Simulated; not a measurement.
# PbCoO3, r2SCAN: a self-consistent calculation at fixed positions

Program: an electronic-structure code (development build), plane waves with its own PAW datasets. The cell is a known structure type with other elements put in, at an estimated volume. It was generated, and needn't be a real material.

## Input

Lengths are in Å, energies in eV and positions fractional. Keys for the starting density, mixing and convergence are left out.

```yaml
crystal:
  lattice:
    - [3.78682781, 0.0, 0.0]
    - [0.0, 3.78682781, 0.0]
    - [0.0, 0.0, 4.65579818]
  atoms:
    - { symbol: Pb, position: [0.0, 0.0, 0.0] }
    - { symbol: Co, position: [0.5, 0.5, 0.5668] }
    - { symbol: O, position: [0.5, 0.5, 0.2102] }
    - { symbol: O, position: [0.5, 0.0, 0.6889] }
    - { symbol: O, position: [0.0, 0.5, 0.6889] }
kpoints:
  mp_grid: { grid: [5, 5, 4], shift: [0.0, 0.0, 0.0] }
magnetization:
  spin_polarized: false
scf:
  occupations: { method: tetrahedron }
  lower_state_search: "off"
hamiltonian:
  pseudopotentials: { kind: paw }
  xc: r2scan
basis:
  ecutwfc: 500
```

## Result

- Free energy: -18754.8116 eV per cell, -3750.9623 eV per atom (its zero depends on the PAW datasets)
- Valence electrons: 49
- k-points at the start of the run: 18
- Spin: not polarised

Electrons near each atom are the smooth valence density's integral over a sphere (radii in Å: Pb 1.40, Co 1.39, O 0.95). The spheres may overlap, only waves up to 11 Å⁻¹ are summed, and the values aren't ionic charges.

| Atom | Electrons |
|---|---|
| Pb 1 | 11.89 |
| Co 2 | 17.63 |
| O 3 | 5.64 |
| O 4 | 5.63 |
| O 5 | 5.63 |

Long-wave Fourier components of the smooth valence density, as the integral over the cell of the density times exp(-iG·r), in electrons:

| h k l | d, Å | Re | Im |
|---|---|---|---|
| 0 0 1 | 4.656 | -5.71 | 10.6 |
| 0 1 0 | 3.787 | -9.49 | 0.00 |
| 1 0 0 | 3.787 | -9.49 | 0.00 |
| 0 1 1 | 2.938 | 17.4 | -0.73 |
| 0 1 -1 | 2.938 | 17.4 | 0.73 |
| 1 0 1 | 2.938 | 17.4 | -0.73 |
| 1 0 -1 | 2.938 | 17.4 | 0.73 |
| 1 1 0 | 2.678 | 14.1 | 0.00 |
| 1 -1 0 | 2.678 | 14.1 | 0.00 |
| 0 0 2 | 2.328 | 4.25 | -14.9 |
| 1 1 1 | 2.321 | -0.71 | -5.89 |
| 1 1 -1 | 2.321 | -0.71 | 5.89 |
| 1 -1 1 | 2.321 | -0.71 | -5.89 |
| 1 -1 -1 | 2.321 | -0.71 | 5.89 |

This state isn't known to be the ground state. Spin polarisation was switched off, and a magnetic state may lie much lower.
